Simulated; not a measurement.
# Bi2CdSnTe4, a composed functional: a self-consistent calculation at fixed positions

Program: an electronic-structure code (development build), plane waves with its own PAW datasets. The cell is a known structure type with other elements put in, then strained and with its atoms displaced. It was generated, and needn't be a real material.

## Input

Lengths are in Å, energies in eV and positions fractional. Keys for the starting density, mixing and convergence are left out.

```yaml
crystal:
  lattice:
    - [-4.249948, 4.221111, 3.628942]
    - [4.2818, -4.240117, 3.688312]
    - [4.248004, 4.238173, -3.651129]
  atoms:
    - { symbol: Bi, position: [0.464775, 0.982657, 0.475923] }
    - { symbol: Bi, position: [0.985191, 0.548151, 0.519507] }
    - { symbol: Cd, position: [0.563742, 0.535188, 0.024322] }
    - { symbol: Sn, position: [0.027765, 0.002661, 0.991111] }
    - { symbol: Te, position: [0.465266, 0.428919, 0.387203] }
    - { symbol: Te, position: [0.535837, 0.901534, 0.983208] }
    - { symbol: Te, position: [0.055025, 0.064821, 0.632809] }
    - { symbol: Te, position: [0.938394, 0.551053, 0.959105] }
kpoints:
  mp_grid: { grid: [3, 3, 3], shift: [0.0, 0.5, 0.5] }
magnetization:
  spin_polarized: false
scf:
  occupations: { method: methfessel_paxton, width: 0.0309 }
  lower_state_search: "off"
hamiltonian:
  pseudopotentials: { kind: paw }
  xc: { exchange: slater, correlation: pbe }
basis:
  ecutwfc: 420
```

## Result

- Free energy: -64932.3094 eV per cell, -8116.5387 eV per atom (its zero depends on the PAW datasets)
- Energy extrapolated to zero smearing: -64932.3092 eV per cell
- Valence electrons: 128
- k-points at the start of the run: 14
- Spin: not polarised

Electrons near each atom are the smooth valence density's integral over a sphere (radii in Å: Bi 1.40, Cd 1.40, Sn 1.40, Te 1.40). The spheres may overlap, only waves up to 11 Å⁻¹ are summed, and the values aren't ionic charges.

| Atom | Electrons |
|---|---|
| Bi 1 | 12.58 |
| Bi 2 | 12.62 |
| Cd 3 | 18.70 |
| Sn 4 | 12.18 |
| Te 5 | 13.97 |
| Te 6 | 13.96 |
| Te 7 | 14.00 |
| Te 8 | 14.01 |

Long-wave Fourier components of the smooth valence density, as its integral over the cell times exp(-iG·r), in electrons:

| h k l | d, Å | Re | Im |
|---|---|---|---|
| 1 -1 0 | 6.008 | 13.0 | -12.1 |
| 0 0 1 | 6.005 | 12.1 | 3.75 |
| 0 1 0 | 5.578 | -6.59 | 9.46 |
| 0 1 -1 | 5.548 | -4.94 | 3.58 |
| 1 0 -1 | 5.530 | -4.90 | -6.54 |
| 1 0 0 | 5.520 | -5.70 | 3.91 |
| 1 -1 -1 | 4.265 | 13.5 | 6.99 |
| 1 -1 1 | 4.230 | 10.9 | 0.34 |
| 1 1 -1 | 3.659 | -1.77 | -9.67 |
| 1 -2 0 | 3.393 | -2.31 | 33.9 |
| 0 1 1 | 3.385 | -6.79 | 26.3 |
| 1 -2 1 | 3.377 | -2.80 | 21.3 |
| 1 0 -2 | 3.370 | -6.62 | 25.1 |
| 0 1 -2 | 3.365 | -5.85 | 26.4 |

This state isn't known to be the ground state.
